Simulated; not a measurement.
# O6Ca2Au2, PBE: a self-consistent calculation at fixed positions

Program: an electronic-structure code (development build), plane waves with its own PAW datasets. The cell is a known structure type with other elements put in, then strained and with its atoms displaced. It was generated, and needn't be a real material.

## Input

Lengths are in Å, energies in eV and positions fractional. Keys for the starting density, mixing and convergence are left out.

```yaml
crystal:
  lattice:
    - [3.23185, -0.020788, 0.0261]
    - [1.648911, -5.198117, -0.05756]
    - [-0.061389, -0.10466, -7.687989]
  atoms:
    - { symbol: O, position: [0.880674, 0.155232, 0.795139] }
    - { symbol: O, position: [0.021596, 0.861274, 0.234926] }
    - { symbol: Ca, position: [0.28143, 0.511959, 0.740724] }
    - { symbol: Ca, position: [0.817702, 0.506918, 0.283601] }
    - { symbol: O, position: [0.621093, 0.688688, 0.958395] }
    - { symbol: O, position: [0.320019, 0.270303, 0.463219] }
    - { symbol: O, position: [0.365534, 0.293262, 0.038024] }
    - { symbol: O, position: [0.602833, 0.790727, 0.535036] }
    - { symbol: Au, position: [0.054275, 0.990379, 0.980471] }
    - { symbol: Au, position: [0.949202, 0.008457, 0.489027] }
kpoints:
  mp_grid: { grid: [6, 4, 3], shift: [0.5, 0.0, 0.5] }
magnetization:
  spin_polarized: false
scf:
  occupations: { method: methfessel_paxton, width: 0.0375 }
  lower_state_search: "off"
hamiltonian:
  pseudopotentials: { kind: paw }
  xc: pbe
basis:
  ecutwfc: 420
```

## Result

- Free energy: -33329.5286 eV per cell, -3332.9529 eV per atom (its zero depends on the PAW datasets)
- Energy extrapolated to zero smearing: -33329.5285 eV per cell
- Valence electrons: 94
- k-points at the start of the run: 36
- Spin: not polarised

Electrons near each atom are the smooth valence density's integral over a sphere (radii in Å: O 0.95, Ca 1.40, Au 1.40). The spheres may overlap, only waves up to 11 Å⁻¹ are summed, and the values aren't ionic charges.

| Atom | Electrons |
|---|---|
| O 1 | 5.89 |
| O 2 | 5.61 |
| Ca 3 | 8.51 |
| Ca 4 | 8.60 |
| O 5 | 5.52 |
| O 6 | 5.64 |
| O 7 | 5.46 |
| O 8 | 5.70 |
| Au 9 | 18.62 |
| Au 10 | 18.20 |

Long-wave Fourier components of the smooth valence density, as its integral over the cell times exp(-iG·r), in electrons:

| h k l | d, Å | Re | Im |
|---|---|---|---|
| 0 0 1 | 7.685 | -0.30 | 0.90 |
| 0 1 0 | 5.186 | 19.6 | 0.36 |
| 0 1 1 | 4.354 | 2.08 | 1.02 |
| 0 1 -1 | 4.245 | -4.08 | 0.27 |
| 0 0 2 | 3.842 | 22.7 | 9.25 |
| 0 1 2 | 3.129 | 29.5 | 1.32 |
| 1 1 0 | 3.097 | 17.8 | 1.55 |
| 1 0 0 | 3.074 | 19.4 | 0.20 |
| 0 1 -2 | 3.048 | 24.3 | -3.59 |
| 1 1 -1 | 2.880 | 7.34 | -10.8 |
| 1 0 -1 | 2.877 | -4.46 | -1.66 |
| 1 1 1 | 2.865 | 2.26 | 0.37 |
| 1 0 1 | 2.831 | 4.39 | -10.4 |
| 0 2 0 | 2.593 | 13.8 | 1.44 |

This state isn't known to be the ground state.
